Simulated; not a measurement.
# TbB2Co3, PBE: a self-consistent calculation at fixed positions

Program: an electronic-structure code (development build), plane waves with its own PAW datasets. The cell is strained, with displaced atoms. It was generated, and needn't be a real material.

## Input

Lengths are in Å, energies in eV and positions fractional. Keys for the starting density, mixing and convergence are left out.

```yaml
crystal:
  lattice:
    - [5.06715, 0.083295, -0.031827]
    - [-2.461439, 4.283087, 0.038364]
    - [-0.018978, 0.015458, 3.098776]
  atoms:
    - { symbol: Tb, position: [0.011006, 0.983744, 0.020412] }
    - { symbol: B, position: [0.330039, 0.667509, 0.000245] }
    - { symbol: B, position: [0.668272, 0.330814, 0.006382] }
    - { symbol: Co, position: [0.515091, 0.996177, 0.503649] }
    - { symbol: Co, position: [0.482795, 0.494919, 0.490024] }
    - { symbol: Co, position: [0.987775, 0.488356, 0.50446] }
kpoints:
  mp_grid: { grid: [4, 4, 6], shift: [0.0, 0.5, 0.5] }
magnetization:
  spin_polarized: false
scf:
  occupations: { method: fermi_dirac }
  lower_state_search: "off"
hamiltonian:
  pseudopotentials: { kind: paw }
  xc: pbe
basis:
  ecutwfc: 420
```

## Result

- Free energy: -25631.4308 eV per cell, -4271.9051 eV per atom (its zero depends on the PAW datasets)
- Energy extrapolated to zero smearing: -25630.9911 eV per cell
- Valence electrons: 76
- k-points at the start of the run: 48
- Spin: not polarised

Electrons near each atom are the smooth valence density's integral over a sphere (radii in Å: Tb 1.40, B 1.15, Co 1.39). The spheres may overlap, only waves up to 11 Å⁻¹ are summed, and the values aren't ionic charges.

| Atom | Electrons |
|---|---|
| Tb 1 | 17.01 |
| B 2 | 2.92 |
| B 3 | 2.89 |
| Co 4 | 17.25 |
| Co 5 | 17.23 |
| Co 6 | 17.22 |

Long-wave Fourier components of the smooth valence density, as its integral over the cell times exp(-iG·r), in electrons:

| h k l | d, Å | Re | Im |
|---|---|---|---|
| 1 0 0 | 4.435 | -1.90 | -0.10 |
| 0 1 0 | 4.323 | -2.05 | 0.30 |
| 1 -1 0 | 4.308 | -2.30 | 0.30 |
| 0 0 1 | 3.099 | -23.7 | -1.75 |
| 1 0 -1 | 2.547 | 20.6 | -0.95 |
| 1 1 0 | 2.541 | 0.54 | 1.02 |
| 1 -1 -1 | 2.535 | 20.4 | -1.33 |
| 1 0 1 | 2.533 | 20.1 | -1.91 |
| 2 -1 0 | 2.532 | 0.16 | -7.83 |
| 0 1 1 | 2.531 | 20.4 | 1.35 |
| 0 1 -1 | 2.506 | 20.1 | 2.50 |
| 1 -1 1 | 2.497 | 19.7 | -6.36 |
| 1 -2 0 | 2.470 | 0.04 | -2.33 |
| 2 0 0 | 2.217 | 38.4 | 0.70 |

This state isn't known to be the ground state.
